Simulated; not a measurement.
# CdMgC2O6, PBE: a self-consistent calculation at fixed positions

Program: an electronic-structure code (development build), plane waves with its own PAW datasets. The cell matches entry 9000106 of the Crystallography Open Database, at 1.025 times its volume per atom.

## Input

Lengths are in Å, energies in eV and positions fractional. Keys for the starting density, mixing and convergence are left out.

```yaml
crystal:
  lattice:
    - [2.408292, 4.171281, 0.0]
    - [-2.408292, 4.171281, 0.0]
    - [0.0, -2.780854, 5.256872]
  atoms:
    - { symbol: Cd, position: [0.0, 0.0, 0.0] }
    - { symbol: Mg, position: [0.5, 0.5, 0.5] }
    - { symbol: C, position: [0.2435, 0.2435, 0.7305] }
    - { symbol: C, position: [0.7565, 0.7565, 0.2695] }
    - { symbol: O, position: [0.7618, 0.7662, 0.8367] }
    - { symbol: O, position: [0.3087, 0.7618, 0.8367] }
    - { symbol: O, position: [0.7662, 0.3087, 0.8367] }
    - { symbol: O, position: [0.2382, 0.2338, 0.1633] }
    - { symbol: O, position: [0.6913, 0.2382, 0.1633] }
    - { symbol: O, position: [0.2338, 0.6913, 0.1633] }
kpoints:
  mp_grid: { grid: [5, 5, 4], shift: [0.0, 0.0, 0.0] }
magnetization:
  spin_polarized: false
scf:
  occupations: { method: fermi_dirac }
  lower_state_search: "off"
hamiltonian:
  pseudopotentials: { kind: paw }
  xc: pbe
basis:
  ecutwfc: 420
```

## Result

- Free energy: -14048.1669 eV per cell, -1404.8167 eV per atom (its zero depends on the PAW datasets)
- Energy extrapolated to zero smearing: -14048.0841 eV per cell
- Valence electrons: 74
- k-points at the start of the run: 51
- Spin: not polarised

Electrons near each atom are the smooth valence density's integral over a sphere (radii in Å: Cd 1.40, Mg 1.40, C 1.06, O 0.95). The spheres may overlap, only waves up to 11 Å⁻¹ are summed, and the values aren't ionic charges.

| Atom | Electrons |
|---|---|
| Cd 1 | 22.53 |
| Mg 2 | 9.12 |
| C 3 | 2.79 |
| C 4 | 2.79 |
| O 5 | 5.65 |
| O 6 | 5.65 |
| O 7 | 5.65 |
| O 8 | 5.65 |
| O 9 | 5.65 |
| O 10 | 5.65 |

Long-wave Fourier components of the smooth valence density, as its integral over the cell times exp(-iG·r), in electrons:

| h k l | d, Å | Re | Im |
|---|---|---|---|
| 0 0 1 | 5.257 | 24.7 | 0.00 |
| 0 1 0 | 4.033 | 5.94 | 0.00 |
| 1 0 0 | 4.033 | 5.94 | 0.00 |
| 1 1 -1 | 4.033 | 5.93 | 0.00 |
| 0 1 -1 | 3.687 | 25.4 | 0.00 |
| 1 0 -1 | 3.687 | 25.4 | 0.00 |
| 1 1 0 | 3.687 | 25.4 | 0.00 |
| 0 1 1 | 2.865 | 14.8 | 0.00 |
| 1 0 1 | 2.865 | 14.8 | 0.00 |
| 1 1 -2 | 2.865 | 14.8 | 0.00 |
| 0 0 2 | 2.628 | 4.10 | 0.00 |
| 0 1 -2 | 2.516 | 13.5 | 0.00 |
| 1 0 -2 | 2.516 | 13.5 | 0.00 |
| 1 1 1 | 2.516 | 13.5 | 0.00 |

This state isn't known to be the ground state.
